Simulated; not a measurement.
# B2Sn5Rh6, a composed functional: a self-consistent calculation at fixed positions

Program: an electronic-structure code (development build), plane waves with its own PAW datasets. The cell is disordered. It was generated, and needn't be a real material.

## Input

Lengths are in Å, energies in eV and positions fractional. Keys for the starting density, mixing and convergence are left out.

```yaml
crystal:
  lattice:
    - [5.782462, -1.961229, -0.00766]
    - [0.039671, 4.892108, -0.874845]
    - [-0.349469, 2.985619, 7.258465]
  atoms:
    - { symbol: B, position: [0.206714, 0.695116, 0.194686] }
    - { symbol: Sn, position: [0.60773, 0.55729, 0.360835] }
    - { symbol: Sn, position: [0.436523, 0.595419, 0.024337] }
    - { symbol: Sn, position: [0.242526, 0.127794, 0.284985] }
    - { symbol: B, position: [0.11151, 0.725558, 0.876062] }
    - { symbol: Sn, position: [0.288972, 0.031387, 0.635536] }
    - { symbol: Sn, position: [0.457659, 0.587625, 0.654191] }
    - { symbol: Rh, position: [0.055598, 0.602693, 0.461896] }
    - { symbol: Rh, position: [0.830895, 0.296187, 0.206038] }
    - { symbol: Rh, position: [0.642182, 0.207673, 0.878215] }
    - { symbol: Rh, position: [0.102707, 0.26803, 0.832202] }
    - { symbol: Rh, position: [0.884475, 0.858648, 0.078367] }
    - { symbol: Rh, position: [0.774633, 0.084192, 0.576134] }
kpoints:
  mp_grid: { grid: [3, 4, 3], shift: [0.0, 0.5, 0.5] }
magnetization:
  spin_polarized: false
scf:
  occupations: { method: gaussian, width: 0.0105 }
  lower_state_search: "off"
hamiltonian:
  pseudopotentials: { kind: paw }
  xc: { exchange: { pbe: 0.19, slater: 0.81 }, correlation: pbe }
basis:
  ecutwfc: 420
```

## Result

- Free energy: -67162.7661 eV per cell, -5166.3666 eV per atom (its zero depends on the PAW datasets)
- Energy extrapolated to zero smearing: -67162.7656 eV per cell
- Valence electrons: 178
- k-points at the start of the run: 18
- Spin: not polarised

Electrons near each atom are the smooth valence density's integral over a sphere (radii in Å: B 1.15, Sn 1.40, Rh 1.40). The spheres may overlap, only waves up to 11 Å⁻¹ are summed, and the values aren't ionic charges.

| Atom | Electrons |
|---|---|
| B 1 | 2.57 |
| Sn 2 | 12.51 |
| Sn 3 | 12.59 |
| Sn 4 | 12.54 |
| B 5 | 2.37 |
| Sn 6 | 12.64 |
| Sn 7 | 12.65 |
| Rh 8 | 16.35 |
| Rh 9 | 16.16 |
| Rh 10 | 16.11 |
| Rh 11 | 16.27 |
| Rh 12 | 16.31 |
| Rh 13 | 16.08 |

Long-wave Fourier components of the smooth valence density, as its integral over the cell times exp(-iG·r), in electrons:

| h k l | d, Å | Re | Im |
|---|---|---|---|
| 0 0 1 | 7.635 | -3.06 | 0.88 |
| 1 0 0 | 5.774 | 6.01 | 7.89 |
| 1 0 -1 | 4.865 | -11.7 | 21.0 |
| 0 1 0 | 4.658 | -3.43 | -18.6 |
| 1 0 1 | 4.384 | 11.2 | -4.02 |
| 0 1 1 | 4.318 | 14.4 | 4.46 |
| 1 -1 0 | 4.265 | 3.32 | 10.1 |
| 1 -1 -1 | 4.165 | 27.5 | 12.3 |
| 0 0 2 | 3.817 | 1.41 | -5.50 |
| 0 1 -1 | 3.705 | -8.82 | -16.6 |
| 1 -1 1 | 3.398 | -4.05 | 1.82 |
| 1 0 -2 | 3.355 | -4.80 | 8.50 |
| 1 -1 -2 | 3.251 | -15.3 | 12.6 |
| 0 1 2 | 3.236 | 13.7 | 10.3 |

This state isn't known to be the ground state.
